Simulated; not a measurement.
# BaSm2CoO5, PBE: a self-consistent calculation at fixed positions

Program: an electronic-structure code (development build), plane waves with its own PAW datasets. The cell matches entry 2002440 of the Crystallography Open Database, at 0.983 times its volume per atom.

## Input

Lengths are in Å, energies in eV and positions fractional. Keys for the starting density, mixing and convergence are left out.

```yaml
crystal:
  lattice:
    - [0.0, 5.870041, 0.0]
    - [3.76685, 0.0, 0.0]
    - [1.883425, 2.93502, -5.818828]
  atoms:
    - { symbol: Ba, position: [0.0, 0.0, 0.0] }
    - { symbol: Sm, position: [0.7033, 0.2033, 0.5934] }
    - { symbol: Sm, position: [0.2967, 0.7967, 0.4066] }
    - { symbol: Co, position: [0.5, 0.5, 0.0] }
    - { symbol: O, position: [0.5, 0.0, 0.0] }
    - { symbol: O, position: [0.11, 0.353, 0.294] }
    - { symbol: O, position: [0.596, 0.353, 0.294] }
    - { symbol: O, position: [0.89, 0.647, 0.706] }
    - { symbol: O, position: [0.404, 0.647, 0.706] }
kpoints:
  mp_grid: { grid: [4, 5, 3], shift: [0.5, 0.5, 0.0] }
magnetization:
  spin_polarized: false
scf:
  occupations: { method: fermi_dirac }
  lower_state_search: "off"
hamiltonian:
  pseudopotentials: { kind: paw }
  xc: pbe
basis:
  ecutwfc: 420
```

## Result

- Free energy: -30403.3017 eV per cell, -3378.1446 eV per atom (its zero depends on the PAW datasets)
- Energy extrapolated to zero smearing: -30402.5414 eV per cell
- Valence electrons: 89
- k-points at the start of the run: 30
- Spin: not polarised

Electrons near each atom are the smooth valence density's integral over a sphere (radii in Å: Ba 1.40, Sm 1.40, Co 1.39, O 0.95). The spheres may overlap, only waves up to 11 Å⁻¹ are summed, and the values aren't ionic charges.

| Atom | Electrons |
|---|---|
| Ba 1 | 7.36 |
| Sm 2 | 13.84 |
| Sm 3 | 13.84 |
| Co 4 | 17.03 |
| O 5 | 5.75 |
| O 6 | 5.63 |
| O 7 | 5.63 |
| O 8 | 5.63 |
| O 9 | 5.63 |

Long-wave Fourier components of the smooth valence density, as its integral over the cell times exp(-iG·r), in electrons:

| h k l | d, Å | Re | Im |
|---|---|---|---|
| 0 0 1 | 5.819 | 0.24 | 0.00 |
| 1 0 0 | 5.241 | -21.9 | 0.00 |
| 1 0 1 | 5.241 | -21.9 | 0.00 |
| 0 1 0 | 3.584 | -10.2 | 0.00 |
| 0 1 1 | 3.584 | -10.2 | 0.00 |
| 1 0 2 | 3.236 | 1.39 | 0.00 |
| 1 0 -1 | 3.236 | 1.39 | 0.00 |
| 1 1 1 | 3.170 | -5.60 | 0.00 |
| 1 -1 0 | 3.170 | -5.60 | 0.00 |
| 2 0 1 | 2.935 | 19.2 | 0.00 |
| 0 0 2 | 2.909 | 11.4 | 0.00 |
| 1 1 0 | 2.784 | 24.0 | 0.00 |
| 1 1 2 | 2.784 | 24.0 | 0.00 |
| 1 -1 1 | 2.784 | 24.0 | 0.00 |

This state isn't known to be the ground state.
